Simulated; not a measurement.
# PuB2, r2SCAN: a self-consistent calculation at fixed positions

Program: an electronic-structure code (development build), plane waves with its own PAW datasets. The cell matches entry 1510812 of the Crystallography Open Database, at 1.033 times its volume per atom.

## Input

Lengths are in Å, energies in eV and positions fractional. Keys for the starting density, mixing and convergence are left out.

```yaml
crystal:
  lattice:
    - [3.22131147, 0.0, 0.0]
    - [-1.61065574, 2.78973743, 0.0]
    - [0.0, 0.0, 3.99261852]
  atoms:
    - { symbol: Pu, position: [0.0, 0.0, 0.0] }
    - { symbol: B, position: [0.3333, 0.6667, 0.5] }
    - { symbol: B, position: [0.6666, 0.3333, 0.5] }
kpoints:
  mp_grid: { grid: [6, 6, 5], shift: [0.0, 0.0, 0.0] }
magnetization:
  spin_polarized: false
scf:
  occupations: { method: fermi_dirac }
hamiltonian:
  pseudopotentials: { kind: paw }
  xc: r2scan
basis:
  ecutwfc: 500
```

## Result

- Free energy: -15390.9793 eV per cell, -5130.3264 eV per atom (its zero depends on the PAW datasets)
- Energy extrapolated to zero smearing: -15390.8604 eV per cell
- Valence electrons: 22
- k-points at the start of the run: 92 (the crystal's symmetry wasn't imposed)
- Spin: not polarised

Electrons near each atom are the smooth valence density's integral over a sphere (radii in Å: Pu 1.40, B 1.15). The spheres may overlap, only waves up to 11 Å⁻¹ are summed, and the values aren't ionic charges.

| Atom | Electrons |
|---|---|
| Pu 1 | 13.43 |
| B 2 | 3.06 |
| B 3 | 3.06 |

Long-wave Fourier components of the smooth valence density, as the integral over the cell of the density times exp(-iG·r), in electrons:

| h k l | d, Å | Re | Im |
|---|---|---|---|
| 0 0 1 | 3.993 | 6.18 | 0.00 |
| 1 -1 0 | 2.790 | 5.30 | 0.00 |
| 1 0 0 | 2.790 | 5.30 | 0.00 |
| 0 1 0 | 2.790 | 5.30 | 0.00 |
| 1 -1 1 | 2.287 | 5.36 | 0.00 |
| 1 -1 -1 | 2.287 | 5.36 | 0.00 |
| 1 0 1 | 2.287 | 5.36 | 0.00 |
| 1 0 -1 | 2.287 | 5.36 | 0.00 |
| 0 1 1 | 2.287 | 5.36 | 0.00 |
| 0 1 -1 | 2.287 | 5.36 | 0.00 |
| 0 0 2 | 1.996 | 4.29 | 0.00 |
| 1 -1 2 | 1.623 | 1.49 | 0.00 |
| 1 -1 -2 | 1.623 | 1.49 | 0.00 |
| 1 0 2 | 1.623 | 1.49 | 0.00 |

This state isn't known to be the ground state.
